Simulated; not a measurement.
# O2S2La2Cu2, a composed functional: a self-consistent calculation at fixed positions

Program: an electronic-structure code (development build), plane waves with its own PAW datasets. The cell matches entry 1532334 of the Crystallography Open Database, at 0.983 times its volume per atom.

## Input

Lengths are in Å, energies in eV and positions fractional. Keys for the starting density, mixing and convergence are left out.

```yaml
crystal:
  lattice:
    - [3.973018, 0.0, 0.0]
    - [0.0, 3.973018, 0.0]
    - [0.0, 0.0, 8.467913]
  atoms:
    - { symbol: O, position: [0.25, 0.75, 0.0] }
    - { symbol: O, position: [0.75, 0.25, 0.0] }
    - { symbol: S, position: [0.25, 0.25, 0.661] }
    - { symbol: S, position: [0.75, 0.75, 0.339] }
    - { symbol: La, position: [0.25, 0.25, 0.1478] }
    - { symbol: La, position: [0.75, 0.75, 0.8522] }
    - { symbol: Cu, position: [0.25, 0.75, 0.5] }
    - { symbol: Cu, position: [0.75, 0.25, 0.5] }
kpoints:
  mp_grid: { grid: [5, 5, 2], shift: [0.5, 0.5, 0.5] }
magnetization:
  spin_polarized: false
scf:
  occupations: { method: fermi_dirac }
  lower_state_search: "off"
hamiltonian:
  pseudopotentials: { kind: paw }
  xc: { exchange: { rpbe: 0.62, slater: 0.38 }, correlation: lda }
basis:
  ecutwfc: 420
```

## Result

- Free energy: -28657.1774 eV per cell, -3582.1472 eV per atom (its zero depends on the PAW datasets)
- Energy extrapolated to zero smearing: -28657.1774 eV per cell
- Valence electrons: 84
- k-points at the start of the run: 6
- Spin: not polarised

Electrons near each atom are the smooth valence density's integral over a sphere (radii in Å: O 0.95, S 1.32, La 1.40, Cu 1.40). The spheres may overlap, only waves up to 11 Å⁻¹ are summed, and the values aren't ionic charges.

| Atom | Electrons |
|---|---|
| O 1 | 5.76 |
| O 2 | 5.76 |
| S 3 | 5.49 |
| S 4 | 5.49 |
| La 5 | 8.35 |
| La 6 | 8.35 |
| Cu 7 | 18.64 |
| Cu 8 | 18.64 |

Long-wave Fourier components of the smooth valence density, as its integral over the cell times exp(-iG·r), in electrons:

| h k l | d, Å | Re | Im |
|---|---|---|---|
| 0 0 1 | 8.468 | -19.3 | 0.00 |
| 0 0 2 | 4.234 | 36.4 | 0.00 |
| 0 1 1 | 3.597 | -2.57 | 0.00 |
| 0 1 -1 | 3.597 | 2.57 | 0.00 |
| 1 0 1 | 3.597 | -2.57 | 0.00 |
| 1 0 -1 | 3.597 | 2.57 | 0.00 |
| 0 1 2 | 2.897 | -11.9 | 0.00 |
| 0 1 -2 | 2.897 | 11.9 | 0.00 |
| 1 0 2 | 2.897 | -11.9 | 0.00 |
| 1 0 -2 | 2.897 | 11.9 | 0.00 |
| 0 0 3 | 2.823 | -21.7 | 0.00 |
| 1 1 0 | 2.809 | 25.1 | 0.00 |
| 1 -1 0 | 2.809 | -25.1 | 0.00 |
| 1 1 1 | 2.666 | -20.8 | 0.00 |

This state isn't known to be the ground state.
